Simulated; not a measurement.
# NiCr, PBE: a self-consistent calculation at fixed positions

Program: an electronic-structure code (development build), plane waves with its own PAW datasets. The cell is a known structure type with other elements put in, at an estimated volume, with no exact symmetry. It was generated, and needn't be a real material.

## Input

Lengths are in Å, energies in eV and positions fractional. Keys for the starting density, mixing and convergence are left out.

```yaml
crystal:
  lattice:
    - [2.57816547, -0.00473791, 0.02171551]
    - [-0.07587904, 2.48596779, 0.00821557]
    - [-0.09911312, -0.08500679, 3.71533712]
  atoms:
    - { symbol: Ni, position: [0.995566432, 0.003100578, 0.978092577], spin: 1.41, spin_axis: [0.0, 0.0, 1.0] }
    - { symbol: Cr, position: [0.508872267, 0.532388661, 0.516903722], spin: 2.12, spin_axis: [0.86603, 0.0, 0.5] }
kpoints:
  mp_grid: { grid: [7, 7, 5], shift: [0.5, 0.5, 0.5] }
magnetization:
  noncollinear: true
  spin_orbit: false
scf:
  occupations: { method: cold, width: 0.1525 }
hamiltonian:
  pseudopotentials: { kind: paw }
  xc: pbe
basis:
  ecutwfc: 420
```

## Result

The moments were held by a constraint that the input above leaves out: spin_locking {"lock_directions": true}.

- Free energy: -9217.1754 eV per cell, -4608.5877 eV per atom (its zero depends on the PAW datasets)
- Energy extrapolated to zero smearing: -9217.1755 eV per cell
- Valence electrons: 32
- k-points at the start of the run: 123
- Spin: spinor wavefunctions
- Total spin moment of the cell: about (0.3, 0.0, 0.2) μB

Electrons near each atom are the smooth valence density's integral over a sphere (radii in Å: Ni 1.38, Cr 1.40). The spheres may overlap, only waves up to 11 Å⁻¹ are summed, and the values aren't ionic charges. The spin moments are the program's own, under a smooth weight round each atom that overlaps its neighbours', so an atom can show some of a neighbour's spin and they needn't add up to the total.

| Atom | Electrons | Spin moment (x, y, z), μB |
|---|---|---|
| Ni 1 | 17.98 | 0.01, 0.00, 0.06 |
| Cr 2 | 13.68 | 0.27, 0.00, 0.16 |

Long-wave Fourier components of the smooth valence density, as its integral over the cell times exp(-iG·r), in electrons:

| h k l | d, Å | Re | Im |
|---|---|---|---|
| 0 0 1 | 3.716 | 4.15 | 3.19 |
| 1 0 0 | 2.576 | 4.18 | 0.82 |
| 0 1 0 | 2.485 | 4.32 | 1.40 |
| 1 0 -1 | 2.136 | 17.9 | -0.85 |
| 1 0 1 | 2.099 | 17.5 | 0.67 |
| 0 1 -1 | 2.085 | 17.4 | -2.35 |
| 0 1 1 | 2.048 | 16.9 | -0.79 |
| 0 0 2 | 1.858 | 15.3 | 1.38 |
| 1 -1 0 | 1.819 | 15.3 | 1.31 |
| 1 1 0 | 1.760 | 14.7 | -1.35 |
| 1 -1 1 | 1.634 | 3.39 | 1.37 |
| 1 -1 -1 | 1.633 | 3.66 | -2.04 |
| 1 1 -1 | 1.607 | 3.48 | -0.33 |
| 1 1 1 | 1.575 | 3.69 | 2.90 |
